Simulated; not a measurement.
# Li2O, a composed functional: a self-consistent calculation at fixed positions

Program: an electronic-structure code (development build), plane waves with its own PAW datasets. The cell matches entry 1514087 of the Crystallography Open Database, at 1.037 times its volume per atom.

## Input

Lengths are in Å, energies in eV and positions fractional. Keys for the starting density, mixing and convergence are left out.

```yaml
crystal:
  lattice:
    - [0.0, 2.33938295, 2.33938295]
    - [2.33938295, 0.0, 2.33938295]
    - [2.33938295, 2.33938295, 0.0]
  atoms:
    - { symbol: Li, position: [0.25, 0.25, 0.25] }
    - { symbol: Li, position: [0.75, 0.75, 0.75] }
    - { symbol: O, position: [0.0, 0.0, 0.0] }
kpoints:
  mp_grid: { grid: [7, 7, 7], shift: [0.0, 0.0, 0.0] }
magnetization:
  spin_polarized: false
scf:
  occupations: { method: fermi_dirac }
  lower_state_search: "off"
hamiltonian:
  pseudopotentials: { kind: paw }
  xc: { exchange: slater, correlation: lda }
basis:
  ecutwfc: 420
```

## Result

- Free energy: -961.8308 eV per cell, -320.6103 eV per atom (its zero depends on the PAW datasets)
- Energy extrapolated to zero smearing: -961.8308 eV per cell
- Valence electrons: 12
- k-points at the start of the run: 20
- Spin: not polarised

Electrons near each atom are the smooth valence density's integral over a sphere (radii in Å: Li 1.40, O 0.95). The spheres may overlap, only waves up to 11 Å⁻¹ are summed, and the values aren't ionic charges.

| Atom | Electrons |
|---|---|
| Li 1 | 3.58 |
| Li 2 | 3.58 |
| O 3 | 5.66 |

Long-wave Fourier components of the smooth valence density, as its integral over the cell times exp(-iG·r), in electrons:

| h k l | d, Å | Re | Im |
|---|---|---|---|
| 0 0 1 | 2.701 | 4.25 | 0.00 |
| 0 1 0 | 2.701 | 4.25 | 0.00 |
| 1 0 0 | 2.701 | 4.25 | 0.00 |
| 1 1 1 | 2.701 | 4.25 | 0.00 |
| 0 1 1 | 2.339 | 0.36 | 0.00 |
| 1 0 1 | 2.339 | 0.36 | 0.00 |
| 1 1 0 | 2.339 | 0.36 | 0.00 |
| 0 1 -1 | 1.654 | 4.78 | 0.00 |
| 1 0 -1 | 1.654 | 4.78 | 0.00 |
| 1 1 2 | 1.654 | 4.78 | 0.00 |
| 1 2 1 | 1.654 | 4.78 | 0.00 |
| 1 -1 0 | 1.654 | 4.78 | 0.00 |
| 2 1 1 | 1.654 | 4.78 | 0.00 |
| 0 1 2 | 1.411 | 1.48 | 0.00 |

This state isn't known to be the ground state.
